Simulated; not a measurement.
# Nd2O2Cl2, PBE: a self-consistent calculation at fixed positions

Program: an electronic-structure code (development build), plane waves with its own PAW datasets. The cell is strained, with displaced atoms. It was generated, and needn't be a real material.

## Input

Lengths are in Å, energies in eV and positions fractional. Keys for the starting density, mixing and convergence are left out.

```yaml
crystal:
  lattice:
    - [4.02647, -0.010307, 0.007613]
    - [-0.010307, 3.993584, -0.005702]
    - [0.01285, -0.009624, 6.763661]
  atoms:
    - { symbol: Nd, position: [0.997302, 0.494479, 0.180858] }
    - { symbol: Nd, position: [0.519895, 0.987061, 0.807675] }
    - { symbol: O, position: [0.001805, 0.989704, 0.007397] }
    - { symbol: O, position: [0.494102, 0.505344, 0.003016] }
    - { symbol: Cl, position: [0.991352, 0.4988, 0.642585] }
    - { symbol: Cl, position: [0.503354, 0.987196, 0.357559] }
kpoints:
  mp_grid: { grid: [5, 5, 3], shift: [0.5, 0.0, 0.0] }
magnetization:
  spin_polarized: false
scf:
  occupations: { method: fermi_dirac }
  lower_state_search: "off"
hamiltonian:
  pseudopotentials: { kind: paw }
  xc: pbe
basis:
  ecutwfc: 420
```

## Result

- Free energy: -17965.3005 eV per cell, -2994.2168 eV per atom (its zero depends on the PAW datasets)
- Energy extrapolated to zero smearing: -17964.6926 eV per cell
- Valence electrons: 54
- k-points at the start of the run: 38
- Spin: not polarised

Electrons near each atom are the smooth valence density's integral over a sphere (radii in Å: Nd 1.40, O 0.95, Cl 1.28). The spheres may overlap, only waves up to 11 Å⁻¹ are summed, and the values aren't ionic charges.

| Atom | Electrons |
|---|---|
| Nd 1 | 11.56 |
| Nd 2 | 11.50 |
| O 3 | 5.68 |
| O 4 | 5.67 |
| Cl 5 | 6.27 |
| Cl 6 | 6.26 |

Long-wave Fourier components of the smooth valence density, as its integral over the cell times exp(-iG·r), in electrons:

| h k l | d, Å | Re | Im |
|---|---|---|---|
| 0 0 1 | 6.764 | 12.9 | -0.06 |
| 1 0 0 | 4.026 | 0.05 | 1.37 |
| 0 1 0 | 3.994 | -0.03 | 1.27 |
| 1 0 1 | 3.466 | -0.35 | -7.72 |
| 1 0 -1 | 3.454 | 1.44 | 7.61 |
| 0 1 -1 | 3.443 | -0.01 | -6.99 |
| 0 1 1 | 3.435 | -1.04 | 7.77 |
| 0 0 2 | 3.382 | -2.49 | -1.38 |
| 1 -1 0 | 2.843 | -9.88 | 1.52 |
| 1 1 0 | 2.828 | -9.89 | -0.19 |
| 1 -1 1 | 2.625 | 6.96 | -0.01 |
| 1 -1 -1 | 2.616 | 8.21 | 0.66 |
| 1 1 1 | 2.610 | 7.07 | -0.02 |
| 1 1 -1 | 2.609 | 8.00 | 0.85 |

This state isn't known to be the ground state.
